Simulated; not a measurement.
# Br12Pt4, r2SCAN: a self-consistent calculation at fixed positions

Program: an electronic-structure code (development build), plane waves with its own PAW datasets. The cell is a known structure type with other elements put in, at an estimated volume. It was generated, and needn't be a real material.

## Input

Lengths are in Å, energies in eV and positions fractional. Keys for the starting density, mixing and convergence are left out.

```yaml
crystal:
  lattice:
    - [-3.630328, 5.124247, 0.0]
    - [3.630328, 0.0, 10.875314]
    - [3.630328, 5.124247, 0.0]
  atoms:
    - { symbol: Br, position: [0.2784, 0.0746, 0.4476] }
    - { symbol: Br, position: [0.7962, 0.0746, 0.9778] }
    - { symbol: Br, position: [0.9778, 0.4254, 0.7962] }
    - { symbol: Br, position: [0.4476, 0.4254, 0.2784] }
    - { symbol: Br, position: [0.7216, 0.9254, 0.5524] }
    - { symbol: Br, position: [0.2038, 0.9254, 0.0222] }
    - { symbol: Br, position: [0.0222, 0.5746, 0.2038] }
    - { symbol: Br, position: [0.5524, 0.5746, 0.7216] }
    - { symbol: Pt, position: [0.04164, 0.08328, 0.20836] }
    - { symbol: Pt, position: [0.20836, 0.41672, 0.04164] }
    - { symbol: Pt, position: [0.95836, 0.91672, 0.79164] }
    - { symbol: Pt, position: [0.79164, 0.58328, 0.95836] }
    - { symbol: Br, position: [0.3445, 0.25, 0.9055] }
    - { symbol: Br, position: [0.9055, 0.25, 0.3445] }
    - { symbol: Br, position: [0.6555, 0.75, 0.0945] }
    - { symbol: Br, position: [0.0945, 0.75, 0.6555] }
kpoints:
  mp_grid: { grid: [3, 2, 3], shift: [0.5, 0.0, 0.5] }
magnetization:
  spin_polarized: false
scf:
  occupations: { method: fermi_dirac }
  lower_state_search: "off"
hamiltonian:
  pseudopotentials: { kind: paw }
  xc: r2scan
basis:
  ecutwfc: 500
```

## Result

- Free energy: -83663.9815 eV per cell, -5228.9988 eV per atom (its zero depends on the PAW datasets)
- Energy extrapolated to zero smearing: -83663.7077 eV per cell
- Valence electrons: 156
- k-points at the start of the run: 8
- Spin: not polarised

Electrons near each atom are the smooth valence density's integral over a sphere (radii in Å: Br 1.40, Pt 1.40). The spheres may overlap, only waves up to 11 Å⁻¹ are summed, and the values aren't ionic charges.

| Atom | Electrons |
|---|---|
| Br 1 | 6.19 |
| Br 2 | 6.19 |
| Br 3 | 6.19 |
| Br 4 | 6.19 |
| Br 5 | 6.19 |
| Br 6 | 6.19 |
| Br 7 | 6.19 |
| Br 8 | 6.19 |
| Pt 9 | 17.22 |
| Pt 10 | 17.22 |
| Pt 11 | 17.22 |
| Pt 12 | 17.22 |
| Br 13 | 6.26 |
| Br 14 | 6.26 |
| Br 15 | 6.26 |
| Br 16 | 6.26 |

Long-wave Fourier components of the smooth valence density, as the integral over the cell of the density times exp(-iG·r), in electrons:

| h k l | d, Å | Re | Im |
|---|---|---|---|
| 0 0 1 | 5.716 | 42.2 | 0.00 |
| 0 1 1 | 5.716 | -42.2 | 0.00 |
| 1 0 0 | 5.716 | 42.2 | 0.00 |
| 1 -1 0 | 5.716 | 42.2 | 0.00 |
| 0 2 0 | 5.438 | 34.0 | 0.00 |
| 1 1 1 | 4.636 | -30.3 | 0.00 |
| 1 -1 1 | 4.636 | 30.3 | 0.00 |
| 0 1 -1 | 4.588 | 2.83 | 0.00 |
| 0 2 1 | 4.588 | -2.83 | 0.00 |
| 1 1 0 | 4.588 | -2.83 | 0.00 |
| 1 -2 0 | 4.588 | -2.83 | 0.00 |
| 0 2 -1 | 3.506 | 29.4 | 0.00 |
| 0 3 1 | 3.506 | -29.4 | 0.00 |
| 1 2 0 | 3.506 | 29.4 | 0.00 |

This state isn't known to be the ground state.
